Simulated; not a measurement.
# As2O6Ba6B2, PBE: a self-consistent calculation at fixed positions

Program: an electronic-structure code (development build), plane waves with its own PAW datasets. The cell is a slab in vacuum. It was generated, and needn't be a real material.

## Input

Lengths are in Å, energies in eV and positions fractional. Keys for the starting density, mixing and convergence are left out.

```yaml
crystal:
  lattice:
    - [5.604366, 0.0, 0.0]
    - [2.793299, 4.861358, 0.0]
    - [0.0, 0.0, 28.44615339]
  atoms:
    - { symbol: As, position: [0.006706, 0.994951, 0.41806263] }
    - { symbol: As, position: [0.024611, 0.971339, 0.65658231] }
    - { symbol: O, position: [0.501901, 0.033348, 0.53708265] }
    - { symbol: O, position: [0.946212, 0.534986, 0.29800689] }
    - { symbol: O, position: [0.508059, 0.462077, 0.53773317] }
    - { symbol: O, position: [0.518404, 0.964321, 0.29670511] }
    - { symbol: O, position: [0.061511, 0.47541, 0.53977239] }
    - { symbol: O, position: [0.517145, 0.52403, 0.2949814] }
    - { symbol: Ba, position: [0.681523, 0.657621, 0.46214318] }
    - { symbol: Ba, position: [0.357447, 0.316429, 0.7050186] }
    - { symbol: Ba, position: [0.688871, 0.646552, 0.60954973] }
    - { symbol: Ba, position: [0.331768, 0.338422, 0.37022964] }
    - { symbol: B, position: [0.653026, 0.649728, 0.29867314] }
    - { symbol: B, position: [0.346787, 0.310575, 0.53714186] }
    - { symbol: Ba, position: [0.018189, 0.990487, 0.53941416] }
    - { symbol: Ba, position: [0.983039, 0.001642, 0.29747329] }
kpoints:
  mp_grid: { grid: [4, 4, 1], shift: [0.5, 0.5, 0.0] }
magnetization:
  spin_polarized: false
scf:
  occupations: { method: fermi_dirac }
hamiltonian:
  pseudopotentials: { kind: paw }
  xc: pbe
basis:
  ecutwfc: 420
```

## Result

- Free energy: -49144.3611 eV per cell, -3071.5226 eV per atom (its zero depends on the PAW datasets)
- Energy extrapolated to zero smearing: -49144.2884 eV per cell
- Valence electrons: 132
- k-points at the start of the run: 8
- Spin: not polarised

Electrons near each atom are the smooth valence density's integral over a sphere (radii in Å: As 1.40, O 0.95, Ba 1.40, B 1.15). The spheres may overlap, only waves up to 11 Å⁻¹ are summed, and the values aren't ionic charges.

| Atom | Electrons |
|---|---|
| As 1 | 14.00 |
| As 2 | 13.95 |
| O 3 | 5.86 |
| O 4 | 5.74 |
| O 5 | 5.73 |
| O 6 | 5.66 |
| O 7 | 5.82 |
| O 8 | 5.91 |
| Ba 9 | 7.35 |
| Ba 10 | 7.30 |
| Ba 11 | 7.36 |
| Ba 12 | 7.35 |
| B 13 | 5.11 |
| B 14 | 4.91 |
| Ba 15 | 7.40 |
| Ba 16 | 7.36 |

Long-wave Fourier components of the smooth valence density, as its integral over the cell times exp(-iG·r), in electrons:

| h k l | d, Å | Re | Im |
|---|---|---|---|
| 0 0 1 | 28.446 | -86.8 | -10.9 |
| 0 0 2 | 14.223 | 5.21 | 1.26 |
| 0 0 3 | 9.482 | 25.5 | 16.9 |
| 0 0 4 | 7.112 | 2.83 | -16.8 |
| 0 0 5 | 5.689 | -25.9 | -0.28 |
| 0 1 0 | 4.861 | 12.4 | 2.04 |
| 1 0 0 | 4.859 | 12.3 | -0.06 |
| 1 1 0 | 4.852 | 13.3 | 1.35 |
| 0 1 1 | 4.792 | -5.64 | 1.10 |
| 0 1 -1 | 4.792 | -12.6 | -5.28 |
| 1 0 1 | 4.790 | -4.17 | 1.89 |
| 1 0 -1 | 4.790 | -15.6 | -3.76 |
| 1 1 1 | 4.783 | -13.9 | 3.30 |
| 1 1 -1 | 4.783 | -5.42 | -2.54 |

This state isn't known to be the ground state.
